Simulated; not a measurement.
# O2Rb2Cu2, revPBE: a self-consistent calculation at fixed positions

Program: an electronic-structure code (development build), plane waves with its own PAW datasets. The cell is a known structure type with other elements put in, at an estimated volume. It was generated, and needn't be a real material.

## Input

Lengths are in Å, energies in eV and positions fractional. Keys for the starting density, mixing and convergence are left out.

```yaml
crystal:
  lattice:
    - [-5.04464665, 0.0, 0.0]
    - [0.0, 0.0, 5.85103678]
    - [0.0, 5.07737892, 2.92551839]
  atoms:
    - { symbol: O, position: [0.75, 0.1337, 0.7342] }
    - { symbol: O, position: [0.25, 0.8679, 0.2658] }
    - { symbol: Rb, position: [0.75, 0.6725, 0.655] }
    - { symbol: Rb, position: [0.25, 0.3275, 0.345] }
    - { symbol: Cu, position: [0.0, 0.0062, 0.0], spin: 1, spin_axis: [-0.88181, 0.24513, 0.4029] }
    - { symbol: Cu, position: [0.5, 0.0062, 0.0], spin: 1, spin_axis: [-0.75798, -0.2173, -0.61502] }
kpoints:
  mp_grid: { grid: [4, 4, 4], shift: [0.0, 0.0, 0.0] }
magnetization:
  noncollinear: true
  spin_orbit: false
scf:
  occupations: { method: fermi_dirac }
hamiltonian:
  pseudopotentials: { kind: paw }
  xc: revpbe
basis:
  ecutwfc: 420
```

## Result

- Free energy: -20940.3070 eV per cell, -3490.0512 eV per atom (its zero depends on the PAW datasets)
- Energy extrapolated to zero smearing: -20940.3064 eV per cell
- Valence electrons: 68
- k-points at the start of the run: 21
- Spin: spinor wavefunctions, with every site's spin moment under 0.01 μB

Electrons near each atom are the smooth valence density's integral over a sphere (radii in Å: O 0.95, Rb 1.40, Cu 1.40). The spheres may overlap, only waves up to 11 Å⁻¹ are summed, and the values aren't ionic charges.

| Atom | Electrons |
|---|---|
| O 1 | 5.64 |
| O 2 | 5.64 |
| Rb 3 | 7.46 |
| Rb 4 | 7.46 |
| Cu 5 | 19.09 |
| Cu 6 | 19.09 |

Long-wave Fourier components of the smooth valence density, as the integral over the cell of the density times exp(-iG·r), in electrons:

| h k l | d, Å | Re | Im |
|---|---|---|---|
| 0 0 1 | 5.077 | 25.6 | 0.00 |
| 0 1 0 | 5.070 | 35.7 | -1.38 |
| 0 1 1 | 5.070 | 35.7 | -1.38 |
| 1 0 1 | 3.579 | -18.4 | 0.00 |
| 1 0 -1 | 3.579 | 18.4 | 0.00 |
| 1 1 0 | 3.576 | -1.59 | -0.03 |
| 1 1 1 | 3.576 | 1.59 | 0.03 |
| 1 -1 0 | 3.576 | 1.59 | -0.03 |
| 1 -1 -1 | 3.576 | -1.59 | 0.03 |
| 0 1 2 | 2.930 | 29.6 | -1.09 |
| 0 1 -1 | 2.930 | 29.6 | -1.09 |
| 0 2 1 | 2.925 | 45.4 | -2.32 |
| 0 0 2 | 2.539 | 16.6 | 0.00 |
| 0 2 0 | 2.535 | 22.0 | -2.06 |

This state isn't known to be the ground state.
